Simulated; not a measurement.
# Be2K2F8Pb, a composed functional: a self-consistent calculation at fixed positions

Program: an electronic-structure code (development build), plane waves with its own PAW datasets. The cell is disordered. It was generated, and needn't be a real material.

## Input

Lengths are in Å, energies in eV and positions fractional. Keys for the starting density, mixing and convergence are left out.

```yaml
crystal:
  lattice:
    - [5.572942, 0.091173, -0.275841]
    - [-0.707946, 5.861264, -0.06307]
    - [1.083768, -0.023295, 5.831224]
  atoms:
    - { symbol: Be, position: [0.377717, 0.254963, 0.49415] }
    - { symbol: Be, position: [0.957546, 0.610296, 0.507021] }
    - { symbol: K, position: [0.453691, 0.767413, 0.633188] }
    - { symbol: K, position: [0.895603, 0.085417, 0.982844] }
    - { symbol: F, position: [0.986419, 0.50746, 0.176236] }
    - { symbol: F, position: [0.003991, 0.284621, 0.56528] }
    - { symbol: Pb, position: [0.461767, 0.493776, 0.120783] }
    - { symbol: F, position: [0.392542, 0.096497, 0.049967] }
    - { symbol: F, position: [0.093464, 0.009009, 0.513892] }
    - { symbol: F, position: [0.79027, 0.547553, 0.824688] }
    - { symbol: F, position: [0.790177, 0.716824, 0.257216] }
    - { symbol: F, position: [0.571012, 0.320018, 0.75945] }
    - { symbol: F, position: [0.172053, 0.740042, 0.052955] }
kpoints:
  mp_grid: { grid: [3, 3, 3], shift: [0.5, 0.5, 0.0] }
magnetization:
  spin_polarized: false
scf:
  occupations: { method: fermi_dirac }
  lower_state_search: "off"
hamiltonian:
  pseudopotentials: { kind: paw }
  xc: { exchange: slater, correlation: pbe }
basis:
  ecutwfc: 420
```

## Result

- Free energy: -20896.2731 eV per cell, -1607.4056 eV per atom (its zero depends on the PAW datasets)
- Energy extrapolated to zero smearing: -20896.1977 eV per cell
- Valence electrons: 92
- k-points at the start of the run: 14
- Spin: not polarised

Electrons near each atom are the smooth valence density's integral over a sphere (radii in Å: Be 1.31, K 1.40, F 0.96, Pb 1.40). The spheres may overlap, only waves up to 11 Å⁻¹ are summed, and the values aren't ionic charges.

| Atom | Electrons |
|---|---|
| Be 1 | 1.30 |
| Be 2 | 1.38 |
| K 3 | 7.86 |
| K 4 | 7.82 |
| F 5 | 6.65 |
| F 6 | 6.61 |
| Pb 7 | 11.88 |
| F 8 | 6.58 |
| F 9 | 6.60 |
| F 10 | 6.64 |
| F 11 | 6.66 |
| F 12 | 6.62 |
| F 13 | 6.58 |

Long-wave Fourier components of the smooth valence density, as its integral over the cell times exp(-iG·r), in electrons:

| h k l | d, Å | Re | Im |
|---|---|---|---|
| 0 0 1 | 5.876 | 14.4 | -2.70 |
| 0 1 0 | 5.871 | -12.0 | 1.34 |
| 1 0 0 | 5.503 | 2.27 | 1.54 |
| 1 0 1 | 4.308 | -12.5 | -3.92 |
| 1 -1 0 | 4.230 | 5.97 | -9.02 |
| 0 1 -1 | 4.202 | -16.2 | -3.92 |
| 0 1 1 | 4.107 | 1.79 | 6.36 |
| 1 1 0 | 3.830 | 6.76 | -10.1 |
| 1 0 -1 | 3.778 | -2.55 | 6.19 |
| 1 -1 1 | 3.641 | -3.81 | -14.5 |
| 1 1 1 | 3.327 | 13.2 | 22.7 |
| 1 -1 -1 | 3.257 | -4.10 | -4.67 |
| 1 1 -1 | 3.103 | -6.10 | 5.43 |
| 0 0 2 | 2.938 | 5.52 | -21.1 |

This state isn't known to be the ground state.
